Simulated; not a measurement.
# Zn2V4O8, PBEsol: a self-consistent calculation at fixed positions

Program: an electronic-structure code (development build), plane waves with its own PAW datasets. The cell is a known structure type with other elements put in, at an estimated volume. It was generated, and needn't be a real material.

## Input

Lengths are in Å, energies in eV and positions fractional. Keys for the starting density, mixing and convergence are left out.

```yaml
crystal:
  lattice:
    - [0.0, 4.24205912, 4.24205912]
    - [4.24205912, 0.0, 4.24205912]
    - [4.24205912, 4.24205912, 0.0]
  atoms:
    - { symbol: Zn, position: [0.125, 0.125, 0.125] }
    - { symbol: Zn, position: [0.875, 0.875, 0.875] }
    - { symbol: V, position: [0.5, 0.5, 0.5] }
    - { symbol: V, position: [0.0, 0.5, 0.5] }
    - { symbol: V, position: [0.5, 0.5, 0.0] }
    - { symbol: V, position: [0.5, 0.0, 0.5] }
    - { symbol: O, position: [0.2669, 0.2669, 0.2669] }
    - { symbol: O, position: [0.3007, 0.7331, 0.7331] }
    - { symbol: O, position: [0.2669, 0.2669, 0.6993] }
    - { symbol: O, position: [0.7331, 0.3007, 0.7331] }
    - { symbol: O, position: [0.6993, 0.2669, 0.2669] }
    - { symbol: O, position: [0.7331, 0.7331, 0.7331] }
    - { symbol: O, position: [0.2669, 0.6993, 0.2669] }
    - { symbol: O, position: [0.7331, 0.7331, 0.3007] }
kpoints:
  mp_grid: { grid: [4, 4, 4], shift: [0.0, 0.0, 0.0] }
magnetization:
  spin_polarized: false
scf:
  occupations: { method: fermi_dirac }
  lower_state_search: "off"
hamiltonian:
  pseudopotentials: { kind: paw }
  xc: pbesol
basis:
  ecutwfc: 420
```

## Result

- Free energy: -22596.4570 eV per cell, -1614.0326 eV per atom (its zero depends on the PAW datasets)
- Energy extrapolated to zero smearing: -22596.1938 eV per cell
- Valence electrons: 124
- k-points at the start of the run: 8
- Spin: not polarised

Electrons near each atom are the smooth valence density's integral over a sphere (radii in Å: Zn 1.40, V 1.40, O 0.95). The spheres may overlap, only waves up to 11 Å⁻¹ are summed, and the values aren't ionic charges.

| Atom | Electrons |
|---|---|
| Zn 1 | 11.34 |
| Zn 2 | 11.34 |
| V 3 | 13.07 |
| V 4 | 13.07 |
| V 5 | 13.07 |
| V 6 | 13.07 |
| O 7 | 5.72 |
| O 8 | 5.72 |
| O 9 | 5.72 |
| O 10 | 5.72 |
| O 11 | 5.72 |
| O 12 | 5.72 |
| O 13 | 5.72 |
| O 14 | 5.72 |

Long-wave Fourier components of the smooth valence density, as its integral over the cell times exp(-iG·r), in electrons:

| h k l | d, Å | Re | Im |
|---|---|---|---|
| 0 0 1 | 4.898 | -13.7 | 0.00 |
| 0 1 0 | 4.898 | -13.7 | 0.00 |
| 1 0 0 | 4.898 | -13.7 | 0.00 |
| 1 1 1 | 4.898 | 13.7 | 0.00 |
| 0 1 -1 | 3.000 | 18.3 | 0.00 |
| 1 0 -1 | 3.000 | 18.3 | 0.00 |
| 1 1 2 | 3.000 | -18.3 | 0.00 |
| 1 2 1 | 3.000 | -18.3 | 0.00 |
| 1 -1 0 | 3.000 | 18.3 | 0.00 |
| 2 1 1 | 3.000 | -18.3 | 0.00 |
| 0 1 2 | 2.558 | -23.7 | 0.00 |
| 0 2 1 | 2.558 | -23.7 | 0.00 |
| 1 0 2 | 2.558 | -23.7 | 0.00 |
| 1 1 -1 | 2.558 | 23.7 | 0.00 |

This state isn't known to be the ground state.
